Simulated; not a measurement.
# AuN3H9, a composed functional: a self-consistent calculation at fixed positions

Program: an electronic-structure code (development build), plane waves with its own PAW datasets. The system is an isolated atom, molecule or cluster in a periodic box.

## Input

Lengths are in Å, energies in eV and positions fractional. Keys for the starting density, mixing and convergence are left out.

```yaml
crystal:
  lattice:
    - [12.70772, 0.0, 0.0]
    - [0.0, 12.315225, 0.0]
    - [0.0, 0.0, 12.340821]
  atoms:
    - { symbol: Au, position: [0.514455804, 0.515412973, 0.541649925] }
    - { symbol: "N", position: [0.375444195, 0.464982851, 0.587849821] }
    - { symbol: H, position: [0.356940876, 0.413324362, 0.522496989] }
    - { symbol: H, position: [0.38924876, 0.421093941, 0.659044126] }
    - { symbol: H, position: [0.331111761, 0.51612354, 0.590400009] }
    - { symbol: "N", position: [0.487905738, 0.584843448, 0.402850733] }
    - { symbol: H, position: [0.450833668, 0.529190128, 0.340955874] }
    - { symbol: H, position: [0.446117575, 0.658335473, 0.410072236] }
    - { symbol: H, position: [0.552499167, 0.619690756, 0.360126635] }
    - { symbol: "N", position: [0.598546672, 0.392848678, 0.506570672] }
    - { symbol: H, position: [0.571539627, 0.341664527, 0.447856868] }
    - { symbol: H, position: [0.668888239, 0.425169837, 0.465432171] }
    - { symbol: H, position: [0.619415866, 0.35705154, 0.571812082] }
kpoints:
  mp_grid: { grid: [1, 1, 1], shift: [0.0, 0.0, 0.0] }
magnetization:
  spin_polarized: false
scf:
  occupations: { method: gaussian, width: 0.0344 }
  lower_state_search: "off"
hamiltonian:
  pseudopotentials: { kind: paw }
  xc: { exchange: { b88: 0.25, rpbe: 0.75 }, correlation: lyp }
total_charge: 1
basis:
  ecutwfc: 420
```

## Result

- Free energy: -14449.4640 eV per cell, -1111.4972 eV per atom (its zero depends on the PAW datasets)
- Energy extrapolated to zero smearing: -14449.4640 eV per cell
- Valence electrons: 42
- k-points at the start of the run: 1
- Spin: not polarised

Electrons near each atom are the smooth valence density's integral over a sphere (radii in Å: Au 1.40, N 1.02, H 0.66). The spheres may overlap, only waves up to 11 Å⁻¹ are summed, and the values aren't ionic charges.

| Atom | Electrons |
|---|---|
| Au 1 | 18.61 |
| N 2 | 5.71 |
| H 3 | 0.90 |
| H 4 | 0.90 |
| H 5 | 1.36 |
| N 6 | 5.42 |
| H 7 | 0.78 |
| H 8 | 0.90 |
| H 9 | 0.88 |
| N 10 | 5.62 |
| H 11 | 0.95 |
| H 12 | 0.82 |
| H 13 | 1.08 |

Long-wave Fourier components of the smooth valence density, as its integral over the cell times exp(-iG·r), in electrons:

| h k l | d, Å | Re | Im |
|---|---|---|---|
| 1 0 0 | 12.708 | -36.7 | 0.18 |
| 0 0 1 | 12.341 | -37.1 | 4.17 |
| 0 1 0 | 12.315 | -37.3 | -0.88 |
| 1 0 1 | 8.853 | 34.3 | -3.93 |
| 1 0 -1 | 8.853 | 30.6 | 1.92 |
| 1 1 0 | 8.844 | 34.4 | 0.02 |
| 1 -1 0 | 8.844 | 31.0 | 1.13 |
| 0 1 1 | 8.717 | 35.9 | -3.22 |
| 0 1 -1 | 8.717 | 30.1 | 5.94 |
| 1 1 1 | 7.189 | -35.1 | 2.91 |
| 1 1 -1 | 7.189 | -26.5 | -2.50 |
| 1 -1 1 | 7.189 | -26.5 | 4.35 |
| 1 -1 -1 | 7.189 | -28.0 | -3.84 |
| 2 0 0 | 6.354 | 24.4 | -1.54 |

This state isn't known to be the ground state.
